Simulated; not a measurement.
# Br7Mn2Li3, PBE: a self-consistent calculation at fixed positions

Program: an electronic-structure code (development build), plane waves with its own PAW datasets. The cell is a known structure type with other elements put in, then strained and with its atoms displaced. It was generated, and needn't be a real material.

## Input

Lengths are in Å, energies in eV and positions fractional. Keys for the starting density, mixing and convergence are left out.

```yaml
crystal:
  lattice:
    - [-0.136208, 4.844363, 0.148893]
    - [4.69564, -0.136208, 0.039119]
    - [2.17847, 1.968724, -12.570577]
  atoms:
    - { symbol: Br, position: [0.01496, 0.006102, 0.996997] }
    - { symbol: Mn, position: [0.393502, 0.423512, 0.190917] }
    - { symbol: Mn, position: [0.60321, 0.607859, 0.788627] }
    - { symbol: Br, position: [0.588219, 0.080861, 0.824212] }
    - { symbol: Br, position: [0.083243, 0.622826, 0.806483] }
    - { symbol: Br, position: [0.40391, 0.928186, 0.173976] }
    - { symbol: Br, position: [0.910296, 0.402974, 0.182775] }
    - { symbol: Br, position: [0.293703, 0.304522, 0.400802] }
    - { symbol: Br, position: [0.702531, 0.705275, 0.605099] }
    - { symbol: Li, position: [0.448144, 0.544022, 0.999159] }
    - { symbol: Li, position: [0.215466, 0.186845, 0.637524] }
    - { symbol: Li, position: [0.803195, 0.816173, 0.34632] }
kpoints:
  mp_grid: { grid: [4, 4, 2], shift: [0.0, 0.5, 0.0] }
magnetization:
  spin_polarized: false
scf:
  occupations: { method: fermi_dirac }
  lower_state_search: "off"
hamiltonian:
  pseudopotentials: { kind: paw }
  xc: pbe
basis:
  ecutwfc: 420
```

## Result

- Free energy: -27897.6425 eV per cell, -2324.8035 eV per atom (its zero depends on the PAW datasets)
- Energy extrapolated to zero smearing: -27897.3827 eV per cell
- Valence electrons: 88
- k-points at the start of the run: 16
- Spin: not polarised

Electrons near each atom are the smooth valence density's integral over a sphere (radii in Å: Br 1.40, Mn 1.40, Li 1.40). The spheres may overlap, only waves up to 11 Å⁻¹ are summed, and the values aren't ionic charges.

| Atom | Electrons |
|---|---|
| Br 1 | 6.06 |
| Mn 2 | 14.60 |
| Mn 3 | 14.70 |
| Br 4 | 6.19 |
| Br 5 | 6.18 |
| Br 6 | 6.21 |
| Br 7 | 6.18 |
| Br 8 | 6.06 |
| Br 9 | 6.14 |
| Li 10 | 2.45 |
| Li 11 | 2.18 |
| Li 12 | 2.16 |

Long-wave Fourier components of the smooth valence density, as its integral over the cell times exp(-iG·r), in electrons:

| h k l | d, Å | Re | Im |
|---|---|---|---|
| 0 0 1 | 12.645 | 15.4 | 0.93 |
| 0 0 2 | 6.322 | -26.5 | -3.48 |
| 1 0 0 | 4.801 | -18.6 | -1.60 |
| 1 0 1 | 4.692 | -19.2 | -2.44 |
| 0 1 0 | 4.627 | -18.3 | 2.88 |
| 0 1 1 | 4.595 | -18.3 | 1.69 |
| 1 0 -1 | 4.308 | 14.3 | -0.96 |
| 0 0 3 | 4.215 | -22.5 | -4.09 |
| 0 1 -1 | 4.131 | 14.8 | -0.89 |
| 1 0 2 | 4.084 | 11.2 | -0.51 |
| 0 1 2 | 4.065 | 14.3 | -0.04 |
| 1 0 -2 | 3.607 | 19.8 | -4.39 |
| 0 1 -2 | 3.472 | 19.9 | -6.06 |
| 1 -1 0 | 3.467 | 24.2 | 2.39 |

This state isn't known to be the ground state.
